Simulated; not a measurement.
# ZrTl2As2Se4, PBE: a self-consistent calculation at fixed positions

Program: an electronic-structure code (development build), plane waves with its own PAW datasets. The cell is a known structure type with other elements put in, at an estimated volume. It was generated, and needn't be a real material.

## Input

Lengths are in Å, energies in eV and positions fractional. Keys for the starting density, mixing and convergence are left out.

```yaml
crystal:
  lattice:
    - [0.0, 4.252055, 0.0]
    - [7.283557, -2.126027, 0.0]
    - [-1.512319, 2.126027, -7.575826]
  atoms:
    - { symbol: Zr, position: [0.0, 0.0, 0.0] }
    - { symbol: Tl, position: [0.37149, 0.45226, 0.70928] }
    - { symbol: Tl, position: [0.62851, 0.54774, 0.29072] }
    - { symbol: As, position: [0.31027, 0.98949, 0.36895] }
    - { symbol: As, position: [0.68973, 0.01051, 0.63105] }
    - { symbol: Se, position: [0.07178, 0.78886, 0.6453] }
    - { symbol: Se, position: [0.92822, 0.21114, 0.3547] }
    - { symbol: Se, position: [0.65566, 0.24922, 0.9379] }
    - { symbol: Se, position: [0.34434, 0.75078, 0.0621] }
kpoints:
  mp_grid: { grid: [5, 3, 3], shift: [0.0, 0.5, 0.0] }
magnetization:
  spin_polarized: false
scf:
  occupations: { method: fermi_dirac }
  lower_state_search: "off"
hamiltonian:
  pseudopotentials: { kind: paw }
  xc: pbe
basis:
  ecutwfc: 420
```

## Result

- Free energy: -58662.4818 eV per cell, -6518.0535 eV per atom (its zero depends on the PAW datasets)
- Energy extrapolated to zero smearing: -58662.3631 eV per cell
- Valence electrons: 132
- k-points at the start of the run: 23
- Spin: not polarised

Electrons near each atom are the smooth valence density's integral over a sphere (radii in Å: Zr 1.40, Tl 1.40, As 1.40, Se 1.40). The spheres may overlap, only waves up to 11 Å⁻¹ are summed, and the values aren't ionic charges.

| Atom | Electrons |
|---|---|
| Zr 1 | 9.74 |
| Tl 2 | 11.17 |
| Tl 3 | 11.17 |
| As 4 | 13.80 |
| As 5 | 13.80 |
| Se 6 | 14.95 |
| Se 7 | 14.95 |
| Se 8 | 14.98 |
| Se 9 | 14.98 |

Long-wave Fourier components of the smooth valence density, as its integral over the cell times exp(-iG·r), in electrons:

| h k l | d, Å | Re | Im |
|---|---|---|---|
| 0 0 1 | 7.576 | -4.91 | 0.00 |
| 0 1 0 | 7.143 | 23.2 | 0.00 |
| 0 1 -1 | 5.794 | -3.62 | 0.00 |
| 0 1 1 | 4.753 | -11.1 | 0.00 |
| 1 0 0 | 3.992 | -4.54 | 0.00 |
| 1 -1 1 | 3.992 | -4.54 | 0.00 |
| 1 0 1 | 3.881 | -13.2 | 0.00 |
| 1 -1 0 | 3.881 | -13.2 | 0.00 |
| 0 0 2 | 3.788 | 2.16 | 0.00 |
| 0 1 -2 | 3.656 | -18.2 | 0.00 |
| 0 2 0 | 3.571 | -3.16 | 0.00 |
| 0 2 -1 | 3.506 | -5.11 | 0.00 |
| 1 -1 2 | 3.262 | -6.97 | 0.00 |
| 1 0 -1 | 3.262 | -6.98 | 0.00 |

This state isn't known to be the ground state.
